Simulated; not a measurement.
# Ag4Ta2Se8Ca2, a composed functional: a self-consistent calculation at fixed positions

Program: an electronic-structure code (development build), plane waves with its own PAW datasets. The cell is a known structure type with other elements put in, at an estimated volume. It was generated, and needn't be a real material.

## Input

Lengths are in Å, energies in eV and positions fractional. Keys for the starting density, mixing and convergence are left out.

```yaml
crystal:
  lattice:
    - [-7.714561, 0.0, 0.0]
    - [0.0, 0.0, 5.660057]
    - [0.0, 9.385524, 2.830029]
  atoms:
    - { symbol: Ag, position: [0.75, 0.80683, 0.21514] }
    - { symbol: Ag, position: [0.25, 0.02197, 0.78486] }
    - { symbol: Ta, position: [0.75, 0.29605, 0.22026] }
    - { symbol: Ta, position: [0.25, 0.51631, 0.77974] }
    - { symbol: Se, position: [0.75, 0.43802, 0.42476] }
    - { symbol: Se, position: [0.25, 0.86278, 0.57524] }
    - { symbol: Ca, position: [0.75, 0.83527, 0.63326] }
    - { symbol: Ca, position: [0.25, 0.46853, 0.36674] }
    - { symbol: Se, position: [0.75, 0.64392, 0.0073] }
    - { symbol: Se, position: [0.25, 0.65122, 0.9927] }
    - { symbol: Ag, position: [0.0, 0.3881, 0.0] }
    - { symbol: Ag, position: [0.5, 0.3881, 0.0] }
    - { symbol: Se, position: [0.00584, 0.04716, 0.21884] }
    - { symbol: Se, position: [0.99416, 0.266, 0.78116] }
    - { symbol: Se, position: [0.49416, 0.04716, 0.21884] }
    - { symbol: Se, position: [0.50584, 0.266, 0.78116] }
kpoints:
  mp_grid: { grid: [3, 4, 2], shift: [0.0, 0.5, 0.0] }
magnetization:
  spin_polarized: false
scf:
  occupations: { method: fermi_dirac }
  lower_state_search: "off"
hamiltonian:
  pseudopotentials: { kind: paw }
  xc: { exchange: r2scan, correlation: pbesol }
basis:
  ecutwfc: 500
```

## Result

- Free energy: -97892.7832 eV per cell, -6118.2990 eV per atom (its zero depends on the PAW datasets)
- Energy extrapolated to zero smearing: -97892.6268 eV per cell
- Valence electrons: 250
- k-points at the start of the run: 8
- Spin: not polarised

Electrons near each atom are the smooth valence density's integral over a sphere (radii in Å: Ag 1.40, Ta 1.40, Se 1.40, Ca 1.40). The spheres may overlap, only waves up to 11 Å⁻¹ are summed, and the values aren't ionic charges.

| Atom | Electrons |
|---|---|
| Ag 1 | 18.50 |
| Ag 2 | 18.50 |
| Ta 3 | 11.54 |
| Ta 4 | 11.54 |
| Se 5 | 15.25 |
| Se 6 | 15.25 |
| Ca 7 | 8.16 |
| Ca 8 | 8.16 |
| Se 9 | 15.44 |
| Se 10 | 15.44 |
| Ag 11 | 18.51 |
| Ag 12 | 18.51 |
| Se 13 | 15.34 |
| Se 14 | 15.34 |
| Se 15 | 15.34 |
| Se 16 | 15.34 |

Long-wave Fourier components of the smooth valence density, as its integral over the cell times exp(-iG·r), in electrons:

| h k l | d, Å | Re | Im |
|---|---|---|---|
| 0 0 1 | 9.386 | 51.7 | 0.00 |
| 1 0 1 | 5.960 | 54.4 | 0.00 |
| 1 0 -1 | 5.960 | -54.4 | 0.00 |
| 0 1 0 | 5.419 | -16.4 | -20.3 |
| 0 1 1 | 5.419 | -16.4 | -20.3 |
| 0 0 2 | 4.693 | -23.4 | 0.00 |
| 1 1 0 | 4.434 | 1.88 | -15.4 |
| 1 1 1 | 4.434 | -1.88 | 15.4 |
| 1 -1 0 | 4.434 | -1.88 | -15.4 |
| 1 -1 -1 | 4.434 | 1.88 | 15.4 |
| 0 1 -1 | 4.197 | -39.2 | -4.74 |
| 0 1 2 | 4.197 | -39.2 | -4.74 |
| 1 0 2 | 4.009 | 13.0 | 0.00 |
| 1 0 -2 | 4.009 | -13.0 | 0.00 |

This state isn't known to be the ground state.
